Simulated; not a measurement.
# N4P2Li2, PBE: a self-consistent calculation at fixed positions

Program: an electronic-structure code (development build), plane waves with its own PAW datasets. The cell is disordered. It was generated, and needn't be a real material.

## Input

Lengths are in Å, energies in eV and positions fractional. Keys for the starting density, mixing and convergence are left out.

```yaml
crystal:
  lattice:
    - [4.05728, 0.076808, 0.691951]
    - [1.156144, 5.207532, 0.110007]
    - [0.155623, -0.246137, 3.862572]
  atoms:
    - { symbol: "N", position: [0.535555, 0.610775, 0.974998] }
    - { symbol: "N", position: [0.034974, 0.588011, 0.672004] }
    - { symbol: "N", position: [0.777108, 0.917329, 0.813199] }
    - { symbol: "N", position: [0.146199, 0.253519, 0.499295] }
    - { symbol: P, position: [0.010817, 0.718327, 0.181642] }
    - { symbol: P, position: [0.280442, 0.179602, 0.964811] }
    - { symbol: Li, position: [0.706023, 0.187639, 0.313523] }
    - { symbol: Li, position: [0.415334, 0.817554, 0.513463] }
kpoints:
  mp_grid: { grid: [5, 4, 5], shift: [0.0, 0.0, 0.0] }
magnetization:
  spin_polarized: false
scf:
  occupations: { method: fermi_dirac }
  lower_state_search: "off"
hamiltonian:
  pseudopotentials: { kind: paw }
  xc: pbe
basis:
  ecutwfc: 420
```

## Result

- Free energy: -3446.8556 eV per cell, -430.8570 eV per atom (its zero depends on the PAW datasets)
- Energy extrapolated to zero smearing: -3446.7944 eV per cell
- Valence electrons: 36
- k-points at the start of the run: 51
- Spin: not polarised

Electrons near each atom are the smooth valence density's integral over a sphere (radii in Å: N 1.02, P 1.39, Li 1.40). The spheres may overlap, only waves up to 11 Å⁻¹ are summed, and the values aren't ionic charges.

| Atom | Electrons |
|---|---|
| N 1 | 4.47 |
| N 2 | 4.67 |
| N 3 | 4.62 |
| N 4 | 4.70 |
| P 5 | 4.74 |
| P 6 | 4.56 |
| Li 7 | 3.16 |
| Li 8 | 3.35 |

Long-wave Fourier components of the smooth valence density, as the integral over the cell of the density times exp(-iG·r), in electrons:

| h k l | d, Å | Re | Im |
|---|---|---|---|
| 0 1 0 | 5.167 | -0.62 | 3.09 |
| 1 0 0 | 3.903 | 2.64 | -0.96 |
| 0 0 1 | 3.777 | 0.16 | 4.00 |
| 1 1 0 | 3.568 | -5.19 | 1.77 |
| 0 1 -1 | 3.181 | 2.79 | 3.83 |
| 1 0 1 | 3.073 | -4.96 | 5.05 |
| 0 1 1 | 2.932 | -3.78 | 2.94 |
| 1 1 1 | 2.800 | 1.23 | -2.86 |
| 1 -1 0 | 2.799 | 1.93 | 3.91 |
| 0 2 0 | 2.583 | -3.67 | -4.08 |
| 1 -1 1 | 2.507 | 2.75 | 0.12 |
| 1 0 -1 | 2.457 | -3.18 | 1.64 |
| 1 2 0 | 2.451 | -1.29 | 3.15 |
| 1 1 -1 | 2.427 | 4.33 | 4.36 |

This state isn't known to be the ground state.
